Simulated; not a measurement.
# Mg4FPtB2, PBE: a self-consistent calculation at fixed positions

Program: an electronic-structure code (development build), plane waves with its own PAW datasets. The cell is a crystal's, with a point defect. It was generated, and needn't be a real material.

## Input

Lengths are in Å, energies in eV and positions fractional. Keys for the starting density, mixing and convergence are left out.

```yaml
crystal:
  lattice:
    - [2.033095, 3.449671, -0.032559]
    - [-1.963094, 3.409256, 0.028162]
    - [-0.121927, -0.005097, 8.113249]
  atoms:
    - { symbol: Mg, position: [0.337239, 0.359918, 0.569473] }
    - { symbol: Mg, position: [0.656577, 0.66143, 0.076804] }
    - { symbol: Mg, position: [0.325266, 0.32603, 0.919499] }
    - { symbol: Mg, position: [0.662523, 0.677718, 0.429622] }
    - { symbol: F, position: [0.335997, 0.316317, 0.246343] }
    - { symbol: Pt, position: [0.683624, 0.644194, 0.762402] }
    - { symbol: B, position: [0.028566, 0.96091, 0.253261] }
    - { symbol: B, position: [0.001742, 0.993094, 0.750317] }
kpoints:
  mp_grid: { grid: [5, 5, 3], shift: [0.0, 0.0, 0.0] }
magnetization:
  spin_polarized: false
scf:
  occupations: { method: fermi_dirac }
hamiltonian:
  pseudopotentials: { kind: paw }
  xc: pbe
total_charge: -2
basis:
  ecutwfc: 420
```

## Result

- Free energy: -21312.6475 eV per cell, -2664.0809 eV per atom (its zero depends on the PAW datasets)
- Energy extrapolated to zero smearing: -21312.5864 eV per cell
- Valence electrons: 73
- k-points at the start of the run: 38
- Spin: not polarised

Electrons near each atom are the smooth valence density's integral over a sphere (radii in Å: Mg 1.40, F 0.96, Pt 1.40, B 1.15). The spheres may overlap, only waves up to 11 Å⁻¹ are summed, and the values aren't ionic charges.

| Atom | Electrons |
|---|---|
| Mg 1 | 9.38 |
| Mg 2 | 9.35 |
| Mg 3 | 9.51 |
| Mg 4 | 9.35 |
| F 5 | 6.71 |
| Pt 6 | 17.57 |
| B 7 | 2.41 |
| B 8 | 2.72 |

Long-wave Fourier components of the smooth valence density, as its integral over the cell times exp(-iG·r), in electrons:

| h k l | d, Å | Re | Im |
|---|---|---|---|
| 0 0 1 | 8.111 | 0.94 | 10.1 |
| 0 0 2 | 4.055 | -4.41 | 2.23 |
| 1 0 0 | 3.482 | -20.1 | 5.58 |
| 1 1 0 | 3.429 | -19.6 | -5.90 |
| 0 1 0 | 3.421 | -22.0 | 5.55 |
| 1 0 -1 | 3.231 | 4.29 | 1.97 |
| 0 1 1 | 3.182 | -2.47 | -5.71 |
| 1 0 1 | 3.169 | -4.28 | -1.01 |
| 1 1 -1 | 3.159 | -4.41 | 0.11 |
| 1 1 1 | 3.157 | 1.96 | -4.23 |
| 0 1 -1 | 3.124 | 2.65 | 4.76 |
| 0 0 3 | 2.704 | -4.79 | -4.25 |
| 1 0 -2 | 2.678 | -3.03 | -4.11 |
| 0 1 2 | 2.648 | -2.66 | -1.93 |

This state isn't known to be the ground state.
